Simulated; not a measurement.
# Ni2La2In4, LDA with spin-orbit coupling: a self-consistent calculation at fixed positions

Program: an electronic-structure code (development build), plane waves with its own PAW datasets. The cell is a known structure type with other elements put in, at an estimated volume. It was generated, and needn't be a real material.

## Input

Lengths are in Å, energies in eV and positions fractional. Keys for the starting density, mixing and convergence are left out.

```yaml
crystal:
  lattice:
    - [4.47792, 0.0, 0.0]
    - [2.23896, -5.123832, 0.0]
    - [0.0, 0.0, -7.943763]
  atoms:
    - { symbol: Ni, position: [0.78927, 0.42146, 0.75] }
    - { symbol: Ni, position: [0.21073, 0.57854, 0.25] }
    - { symbol: La, position: [0.06437, 0.87126, 0.75] }
    - { symbol: La, position: [0.93563, 0.12874, 0.25] }
    - { symbol: In, position: [0.35174, 0.29652, 0.94903] }
    - { symbol: In, position: [0.64826, 0.70348, 0.44903] }
    - { symbol: In, position: [0.64826, 0.70348, 0.05097] }
    - { symbol: In, position: [0.35174, 0.29652, 0.55097] }
kpoints:
  mp_grid: { grid: [5, 4, 3], shift: [0.0, 0.5, 0.5] }
magnetization:
  noncollinear: true
  spin_orbit: true
scf:
  occupations: { method: fermi_dirac }
hamiltonian:
  pseudopotentials: { kind: paw_fr }
  xc: lda
basis:
  ecutwfc: 420
```

## Result

- Free energy: -45549.5401 eV per cell, -5693.6925 eV per atom (its zero depends on the PAW datasets)
- Energy extrapolated to zero smearing: -45549.4438 eV per cell
- Valence electrons: 110
- k-points at the start of the run: 20
- Spin: spinor wavefunctions, with every site's spin moment under 0.01 μB

Electrons near each atom are the smooth valence density's integral over a sphere (radii in Å: Ni 1.38, La 1.40, In 1.40). The spheres may overlap, only waves up to 11 Å⁻¹ are summed, and the values aren't ionic charges.

| Atom | Electrons |
|---|---|
| Ni 1 | 17.53 |
| Ni 2 | 17.53 |
| La 3 | 8.23 |
| La 4 | 8.23 |
| In 5 | 11.55 |
| In 6 | 11.55 |
| In 7 | 11.55 |
| In 8 | 11.55 |

Long-wave Fourier components of the smooth valence density, as its integral over the cell times exp(-iG·r), in electrons:

| h k l | d, Å | Re | Im |
|---|---|---|---|
| 0 1 0 | 5.124 | -30.5 | 0.00 |
| 0 1 1 | 4.306 | 17.2 | 0.00 |
| 0 1 -1 | 4.306 | -17.2 | 0.00 |
| 1 0 0 | 4.103 | -3.92 | 0.00 |
| 1 1 0 | 4.103 | -3.91 | 0.00 |
| 0 0 2 | 3.972 | -12.5 | 0.00 |
| 1 0 1 | 3.646 | -15.7 | 0.00 |
| 1 0 -1 | 3.646 | 15.7 | 0.00 |
| 1 1 1 | 3.646 | 15.7 | 0.00 |
| 1 1 -1 | 3.646 | -15.7 | 0.00 |
| 0 1 2 | 3.139 | 11.4 | 0.00 |
| 0 1 -2 | 3.139 | 11.4 | 0.00 |
| 1 0 2 | 2.854 | -27.0 | 0.00 |
| 1 0 -2 | 2.854 | -27.0 | 0.00 |

This state isn't known to be the ground state.
